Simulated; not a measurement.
# Lu2Ge2, PBE: a self-consistent calculation at fixed positions

Program: an electronic-structure code (development build), plane waves with its own PAW datasets. The cell is a known structure type with other elements put in, then strained and with its atoms displaced. It was generated, and needn't be a real material.

## Input

Lengths are in Å, energies in eV and positions fractional. Keys for the starting density, mixing and convergence are left out.

```yaml
crystal:
  lattice:
    - [3.965283, -0.058518, 0.029328]
    - [2.055592, -5.028659, 0.023493]
    - [-0.026856, 0.006485, -3.725695]
  atoms:
    - { symbol: Lu, position: [0.142672, 0.725337, 0.706107] }
    - { symbol: Lu, position: [0.852794, 0.260382, 0.246061] }
    - { symbol: Ge, position: [0.402107, 0.160569, 0.684161] }
    - { symbol: Ge, position: [0.564372, 0.841069, 0.230039] }
kpoints:
  mp_grid: { grid: [5, 4, 5], shift: [0.5, 0.0, 0.5] }
magnetization:
  spin_polarized: false
scf:
  occupations: { method: fermi_dirac }
  lower_state_search: "off"
hamiltonian:
  pseudopotentials: { kind: paw }
  xc: pbe
basis:
  ecutwfc: 420
```

## Result

- Free energy: -38056.8816 eV per cell, -9514.2204 eV per atom (its zero depends on the PAW datasets)
- Energy extrapolated to zero smearing: -38056.8466 eV per cell
- Valence electrons: 78
- k-points at the start of the run: 51
- Spin: not polarised

Electrons near each atom are the smooth valence density's integral over a sphere (radii in Å: Lu 1.40, Ge 1.40). The spheres may overlap, only waves up to 11 Å⁻¹ are summed, and the values aren't ionic charges.

| Atom | Electrons |
|---|---|
| Lu 1 | 23.11 |
| Lu 2 | 23.15 |
| Ge 3 | 13.51 |
| Ge 4 | 13.48 |

Long-wave Fourier components of the smooth valence density, as its integral over the cell times exp(-iG·r), in electrons:

| h k l | d, Å | Re | Im |
|---|---|---|---|
| 0 1 0 | 4.998 | 8.20 | -0.28 |
| 0 0 1 | 3.725 | -7.82 | -1.57 |
| 1 1 0 | 3.722 | 8.63 | -0.29 |
| 1 0 0 | 3.648 | 4.79 | -1.64 |
| 0 1 -1 | 2.991 | 17.1 | 1.22 |
| 0 1 1 | 2.982 | -18.5 | -2.61 |
| 1 1 -1 | 2.653 | 29.6 | -3.54 |
| 1 0 -1 | 2.623 | -33.1 | 4.72 |
| 1 1 1 | 2.614 | -29.7 | -7.30 |
| 1 0 1 | 2.591 | 31.8 | 7.57 |
| 1 2 0 | 2.588 | -25.1 | -2.62 |
| 1 -1 0 | 2.514 | -27.0 | 0.69 |
| 0 2 0 | 2.499 | -37.0 | -2.59 |
| 1 2 -1 | 2.138 | 34.5 | -3.57 |

This state isn't known to be the ground state.
